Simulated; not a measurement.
# SeHg, PBE with spin-orbit coupling: a self-consistent calculation at fixed positions

Program: an electronic-structure code (development build), plane waves with its own PAW datasets. The cell is a known structure type with other elements put in, at an estimated volume. It was generated, and needn't be a real material.

## Input

Lengths are in Å, energies in eV and positions fractional. Keys for the starting density, mixing and convergence are left out.

```yaml
crystal:
  lattice:
    - [0.0, 3.085298, 3.085298]
    - [3.085298, 0.0, 3.085298]
    - [3.085298, 3.085298, 0.0]
  atoms:
    - { symbol: Se, position: [0.25, 0.25, 0.25] }
    - { symbol: Hg, position: [0.0, 0.0, 0.0] }
kpoints:
  mp_grid: { grid: [5, 5, 5], shift: [0.0, 0.0, 0.0] }
magnetization:
  noncollinear: true
  spin_orbit: true
scf:
  occupations: { method: fermi_dirac, width: 0.1224 }
hamiltonian:
  pseudopotentials: { kind: paw_fr }
  xc: pbe
basis:
  ecutwfc: 420
```

## Result

- Free energy: -19323.7396 eV per cell, -9661.8698 eV per atom (its zero depends on the PAW datasets)
- Energy extrapolated to zero smearing: -19323.7364 eV per cell
- Valence electrons: 36
- k-points at the start of the run: 10
- Spin: spinor wavefunctions, with every site's spin moment under 0.01 μB

Electrons near each atom are the smooth valence density's integral over a sphere (radii in Å: Se 1.40, Hg 1.40). The spheres may overlap, only waves up to 11 Å⁻¹ are summed, and the values aren't ionic charges.

| Atom | Electrons |
|---|---|
| Se 1 | 15.03 |
| Hg 2 | 18.54 |

Long-wave Fourier components of the smooth valence density, as its integral over the cell times exp(-iG·r), in electrons:

| h k l | d, Å | Re | Im |
|---|---|---|---|
| 0 0 1 | 3.563 | 14.1 | -12.0 |
| 0 1 0 | 3.563 | 14.1 | -12.0 |
| 1 0 0 | 3.563 | 14.1 | -12.0 |
| 1 1 1 | 3.563 | 14.1 | 12.0 |
| 0 1 1 | 3.085 | 1.70 | 0.00 |
| 1 0 1 | 3.085 | 1.70 | 0.00 |
| 1 1 0 | 3.085 | 1.70 | 0.00 |
| 0 1 -1 | 2.182 | 17.3 | 0.00 |
| 1 0 -1 | 2.182 | 17.3 | 0.00 |
| 1 1 2 | 2.182 | 17.3 | 0.00 |
| 1 2 1 | 2.182 | 17.3 | 0.00 |
| 1 -1 0 | 2.182 | 17.3 | 0.00 |
| 2 1 1 | 2.182 | 17.3 | 0.00 |
| 0 1 2 | 1.861 | 6.85 | 7.20 |

This state isn't known to be the ground state.
